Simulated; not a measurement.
# HoH2, PBE: a self-consistent calculation at fixed positions

Program: an electronic-structure code (development build), plane waves with its own PAW datasets. The cell is a known structure type with other elements put in, then strained and with its atoms displaced. It was generated, and needn't be a real material.

## Input

Lengths are in Å, energies in eV and positions fractional. Keys for the starting density, mixing and convergence are left out.

```yaml
crystal:
  lattice:
    - [0.121326, 2.457447, 2.613658]
    - [2.479481, 0.054748, 2.680236]
    - [2.486385, 2.530929, 0.047844]
  atoms:
    - { symbol: Ho, position: [0.092002, 0.955488, 0.00126] }
    - { symbol: H, position: [0.262704, 0.284955, 0.221074] }
    - { symbol: H, position: [0.890898, 0.68358, 0.727907] }
kpoints:
  mp_grid: { grid: [6, 6, 6], shift: [0.0, 0.0, 0.0] }
magnetization:
  spin_polarized: false
scf:
  occupations: { method: fermi_dirac }
  lower_state_search: "off"
hamiltonian:
  pseudopotentials: { kind: paw }
  xc: pbe
basis:
  ecutwfc: 420
```

## Result

- Free energy: -11350.1628 eV per cell, -3783.3876 eV per atom (its zero depends on the PAW datasets)
- Energy extrapolated to zero smearing: -11349.8515 eV per cell
- Valence electrons: 23
- k-points at the start of the run: 112
- Spin: not polarised

Electrons near each atom are the smooth valence density's integral over a sphere (radii in Å: Ho 1.40, H 0.66). The spheres may overlap, only waves up to 11 Å⁻¹ are summed, and the values aren't ionic charges.

| Atom | Electrons |
|---|---|
| Ho 1 | 19.11 |
| H 2 | 0.72 |
| H 3 | 0.72 |

Long-wave Fourier components of the smooth valence density, as the integral over the cell of the density times exp(-iG·r), in electrons:

| h k l | d, Å | Re | Im |
|---|---|---|---|
| 1 1 1 | 2.975 | 12.7 | -4.03 |
| 0 0 1 | 2.901 | 13.3 | -0.09 |
| 0 1 0 | 2.882 | 12.2 | 3.59 |
| 1 0 0 | 2.784 | 11.3 | -7.31 |
| 1 1 0 | 2.621 | 10.4 | -3.09 |
| 1 0 1 | 2.464 | 8.57 | -6.08 |
| 0 1 1 | 2.418 | 9.86 | 2.76 |
| 1 2 1 | 1.819 | 9.15 | -0.33 |
| 0 1 -1 | 1.804 | 8.68 | 2.28 |
| 2 1 1 | 1.787 | 5.70 | -6.76 |
| 1 1 2 | 1.773 | 8.44 | -2.53 |
| 1 0 -1 | 1.738 | 7.13 | -4.64 |
| 1 -1 0 | 1.682 | 5.30 | -5.89 |
| 2 2 1 | 1.584 | 5.56 | -3.85 |

This state isn't known to be the ground state. Spin polarisation was switched off, and a magnetic state may lie much lower.
